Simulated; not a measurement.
# Cs2Sm2Hg2Se6, PBE: a self-consistent calculation at fixed positions

Program: an electronic-structure code (development build), plane waves with its own PAW datasets. The cell is strained, with displaced atoms. It was generated, and needn't be a real material.

## Input

Lengths are in Å, energies in eV and positions fractional. Keys for the starting density, mixing and convergence are left out.

```yaml
crystal:
  lattice:
    - [4.281898, 0.001892, -0.064224]
    - [2.137451, -7.457498, 0.138796]
    - [0.166647, 0.239883, -10.901047]
  atoms:
    - { symbol: Cs, position: [0.726867, 0.514998, 0.756022] }
    - { symbol: Cs, position: [0.281346, 0.48031, 0.242188] }
    - { symbol: Sm, position: [0.994933, 0.003471, 0.003485] }
    - { symbol: Sm, position: [0.983116, 0.006047, 0.497138] }
    - { symbol: Hg, position: [0.423128, 0.087021, 0.750135] }
    - { symbol: Hg, position: [0.512686, 0.921591, 0.240559] }
    - { symbol: Se, position: [0.38226, 0.24592, 0.95637] }
    - { symbol: Se, position: [0.602417, 0.753596, 0.462802] }
    - { symbol: Se, position: [0.622018, 0.766442, 0.051951] }
    - { symbol: Se, position: [0.374788, 0.250926, 0.541482] }
    - { symbol: Se, position: [0.058106, 0.878714, 0.740235] }
    - { symbol: Se, position: [0.936178, 0.128946, 0.251931] }
kpoints:
  mp_grid: { grid: [5, 3, 2], shift: [0.5, 0.5, 0.0] }
magnetization:
  spin_polarized: false
scf:
  occupations: { method: fermi_dirac }
  lower_state_search: "off"
hamiltonian:
  pseudopotentials: { kind: paw }
  xc: pbe
basis:
  ecutwfc: 420
```

## Result

- Free energy: -88276.1527 eV per cell, -7356.3461 eV per atom (its zero depends on the PAW datasets)
- Energy extrapolated to zero smearing: -88275.3629 eV per cell
- Valence electrons: 186
- k-points at the start of the run: 16
- Spin: not polarised

Electrons near each atom are the smooth valence density's integral over a sphere (radii in Å: Cs 1.40, Sm 1.40, Hg 1.40, Se 1.40). The spheres may overlap, only waves up to 11 Å⁻¹ are summed, and the values aren't ionic charges.

| Atom | Electrons |
|---|---|
| Cs 1 | 6.71 |
| Cs 2 | 6.71 |
| Sm 3 | 13.73 |
| Sm 4 | 13.72 |
| Hg 5 | 18.74 |
| Hg 6 | 18.80 |
| Se 7 | 15.13 |
| Se 8 | 15.02 |
| Se 9 | 15.28 |
| Se 10 | 15.07 |
| Se 11 | 15.15 |
| Se 12 | 15.18 |

Long-wave Fourier components of the smooth valence density, as its integral over the cell times exp(-iG·r), in electrons:

| h k l | d, Å | Re | Im |
|---|---|---|---|
| 0 0 1 | 10.889 | 0.23 | -0.95 |
| 0 1 0 | 7.453 | 68.7 | -2.50 |
| 0 1 -1 | 6.283 | -10.1 | 0.79 |
| 0 1 1 | 6.026 | 12.3 | -1.20 |
| 0 0 2 | 5.444 | -0.53 | -5.49 |
| 0 1 -2 | 4.494 | -15.4 | 3.33 |
| 0 1 2 | 4.305 | -6.63 | -2.75 |
| 1 1 0 | 4.114 | -18.7 | -4.44 |
| 1 0 0 | 4.114 | -22.7 | -5.03 |
| 1 0 1 | 3.902 | 16.9 | 2.81 |
| 1 1 1 | 3.870 | -20.4 | -0.60 |
| 1 1 -1 | 3.828 | 14.4 | 2.35 |
| 1 0 -1 | 3.797 | -18.6 | -1.15 |
| 0 2 0 | 3.726 | -5.38 | 0.81 |

This state isn't known to be the ground state.
